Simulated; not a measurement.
# Tl4Zr2S6, LDA: a self-consistent calculation at fixed positions

Program: an electronic-structure code (development build), plane waves with its own PAW datasets. The cell is a slab in vacuum. It was generated, and needn't be a real material.

## Input

Lengths are in Å, energies in eV and positions fractional. Keys for the starting density, mixing and convergence are left out.

```yaml
crystal:
  lattice:
    - [3.724379, 0.0, 0.0]
    - [0.032314, -12.010304, 0.0]
    - [0.0, 0.0, 22.85079513]
  atoms:
    - { symbol: Tl, position: [0.760166, 0.806402, 0.47179227] }
    - { symbol: Tl, position: [0.256304, 0.55025, 0.52926615] }
    - { symbol: Tl, position: [0.7561, 0.268511, 0.57251602] }
    - { symbol: Tl, position: [0.258689, 0.086988, 0.42894164] }
    - { symbol: Zr, position: [0.757398, 0.362672, 0.37866341] }
    - { symbol: Zr, position: [0.247337, 0.993678, 0.62388533] }
    - { symbol: S, position: [0.746982, 0.529478, 0.6280217] }
    - { symbol: S, position: [0.244252, 0.830251, 0.3719783] }
    - { symbol: S, position: [0.752817, 0.025541, 0.55285863] }
    - { symbol: S, position: [0.240558, 0.331667, 0.45260743] }
    - { symbol: S, position: [0.751767, 0.579509, 0.40569441] }
    - { symbol: S, position: [0.268187, 0.779629, 0.59174352] }
kpoints:
  mp_grid: { grid: [5, 2, 1], shift: [0.5, 0.5, 0.0] }
magnetization:
  spin_polarized: false
scf:
  occupations: { method: fermi_dirac }
  lower_state_search: "off"
hamiltonian:
  pseudopotentials: { kind: paw }
  xc: lda
efield:
  axis: 3
  dipole_correction: true
basis:
  ecutwfc: 420
```

## Result

- Free energy: -57954.5963 eV per cell, -4829.5497 eV per atom (its zero depends on the PAW datasets)
- Energy extrapolated to zero smearing: -57954.3209 eV per cell
- Valence electrons: 112
- k-points at the start of the run: 5
- Spin: not polarised

Electrons near each atom are the smooth valence density's integral over a sphere (radii in Å: Tl 1.40, Zr 1.40, S 1.32). The spheres may overlap, only waves up to 11 Å⁻¹ are summed, and the values aren't ionic charges.

| Atom | Electrons |
|---|---|
| Tl 1 | 11.15 |
| Tl 2 | 11.15 |
| Tl 3 | 11.15 |
| Tl 4 | 11.15 |
| Zr 5 | 9.90 |
| Zr 6 | 9.94 |
| S 7 | 4.90 |
| S 8 | 4.90 |
| S 9 | 5.30 |
| S 10 | 5.27 |
| S 11 | 4.98 |
| S 12 | 4.99 |

Long-wave Fourier components of the smooth valence density, as the integral over the cell of the density times exp(-iG·r), in electrons:

| h k l | d, Å | Re | Im |
|---|---|---|---|
| 0 0 1 | 22.851 | -94.6 | 0.44 |
| 0 1 0 | 12.010 | 1.44 | -2.51 |
| 0 0 2 | 11.425 | 52.3 | -0.55 |
| 0 1 1 | 10.631 | -2.86 | 6.28 |
| 0 1 -1 | 10.631 | 1.02 | -2.78 |
| 0 1 2 | 8.278 | 1.81 | -4.74 |
| 0 1 -2 | 8.278 | -2.78 | 5.81 |
| 0 0 3 | 7.617 | -7.08 | 0.30 |
| 0 1 3 | 6.432 | 1.95 | -3.33 |
| 0 1 -3 | 6.432 | 2.88 | -5.09 |
| 0 2 0 | 6.005 | 5.26 | 6.50 |
| 0 2 1 | 5.808 | 2.72 | 3.33 |
| 0 2 -1 | 5.808 | -8.76 | -11.2 |
| 0 0 4 | 5.713 | -21.4 | 0.07 |

This state isn't known to be the ground state.
